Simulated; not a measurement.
# Bi4MnS7, PBE +U: a self-consistent calculation at fixed positions

Program: an electronic-structure code (development build), plane waves with its own PAW datasets. The cell is a slab in vacuum. It was generated, and needn't be a real material.

## Input

Lengths are in Å, energies in eV and positions fractional. Keys for the starting density, mixing and convergence are left out.

```yaml
crystal:
  lattice:
    - [6.476403, 0.0, 0.0]
    - [-1.244234, -3.803542, 0.0]
    - [0.0, 0.0, 26.84224883]
  atoms:
    - { symbol: Bi, position: [0.431792, 0.122692, 0.47522177] }
    - { symbol: Bi, position: [0.831057, 0.860824, 0.41485205] }
    - { symbol: Bi, position: [0.936323, 0.383328, 0.58941505] }
    - { symbol: Bi, position: [0.415541, 0.64762, 0.31666497] }
    - { symbol: Mn, position: [0.401256, 0.085602, 0.66702107] }
    - { symbol: S, position: [0.326656, 0.053738, 0.57533532] }
    - { symbol: S, position: [0.145166, 0.107049, 0.32309243] }
    - { symbol: S, position: [0.636907, 0.226204, 0.39276745] }
    - { symbol: S, position: [0.676057, 0.729044, 0.50672069] }
    - { symbol: S, position: [0.121202, 0.476097, 0.68333503] }
    - { symbol: S, position: [0.616727, 0.626508, 0.63166831] }
    - { symbol: S, position: [0.200741, 0.487188, 0.46135657] }
kpoints:
  mp_grid: { grid: [3, 5, 1], shift: [0.5, 0.5, 0.0] }
magnetization:
  spin_polarized: true
scf:
  occupations: { method: fermi_dirac, width: 0.0276 }
hamiltonian:
  pseudopotentials: { kind: paw }
  xc: pbe
  hubbard:
    projectors: all-electron-ortho-atomic
    sites: [{ species: Mn, l: d, u_eff: 6.1 }]
efield:
  axis: 3
  dipole_correction: true
basis:
  ecutwfc: 420
```

## Result

- Free energy: -59795.8952 eV per cell, -4982.9913 eV per atom (its zero depends on the PAW datasets)
- Energy extrapolated to zero smearing: -59795.8886 eV per cell
- Valence electrons: 117
- k-points at the start of the run: 8
- Spin: collinear
- Total spin moment of the cell: about 5.1 μB

Electrons near each atom are the smooth valence density's integral over a sphere (radii in Å: Bi 1.40, Mn 1.40, S 1.32). The spheres may overlap, only waves up to 11 Å⁻¹ are summed, and the values aren't ionic charges. The spin moments are the program's own, from other spheres that don't overlap.

| Atom | Electrons | Spin moment, μB |
|---|---|---|
| Bi 1 | 12.97 | 0.00 |
| Bi 2 | 12.94 | 0.01 |
| Bi 3 | 12.53 | 0.03 |
| Bi 4 | 12.80 | 0.10 |
| Mn 5 | 13.82 | 4.34 |
| S 6 | 5.18 | -0.11 |
| S 7 | 5.30 | 0.06 |
| S 8 | 5.65 | 0.02 |
| S 9 | 5.33 | 0.00 |
| S 10 | 5.15 | -0.16 |
| S 11 | 5.21 | -0.23 |
| S 12 | 5.41 | 0.00 |

Eigenvalues of the Hubbard occupation matrices (spin up; spin down):

- Mn 5 3d: 0.97 0.99 1.00 1.00 1.00; 0.01 0.02 0.03 0.06 0.12

Long-wave Fourier components of the smooth valence density, as its integral over the cell times exp(-iG·r), in electrons:

| h k l | d, Å | Re | Im |
|---|---|---|---|
| 0 0 1 | 26.842 | -84.1 | -0.27 |
| 0 0 2 | 13.421 | 17.5 | -0.21 |
| 0 0 3 | 8.947 | 23.9 | -1.84 |
| 0 0 4 | 6.711 | -17.7 | 9.12 |
| 1 0 0 | 6.155 | -18.5 | -8.68 |
| 1 0 1 | 6.000 | 14.2 | 3.78 |
| 1 0 -1 | 6.000 | 7.68 | -3.24 |
| 1 0 2 | 5.595 | -3.55 | 9.16 |
| 1 0 -2 | 5.595 | 8.92 | 16.7 |
| 0 0 5 | 5.368 | -6.88 | -17.3 |
| 1 0 3 | 5.071 | 0.97 | -7.32 |
| 1 0 -3 | 5.071 | -12.6 | -14.0 |
| 1 0 4 | 4.536 | -10.1 | -15.3 |
| 1 0 -4 | 4.536 | -3.85 | -2.79 |

This state isn't known to be the ground state.
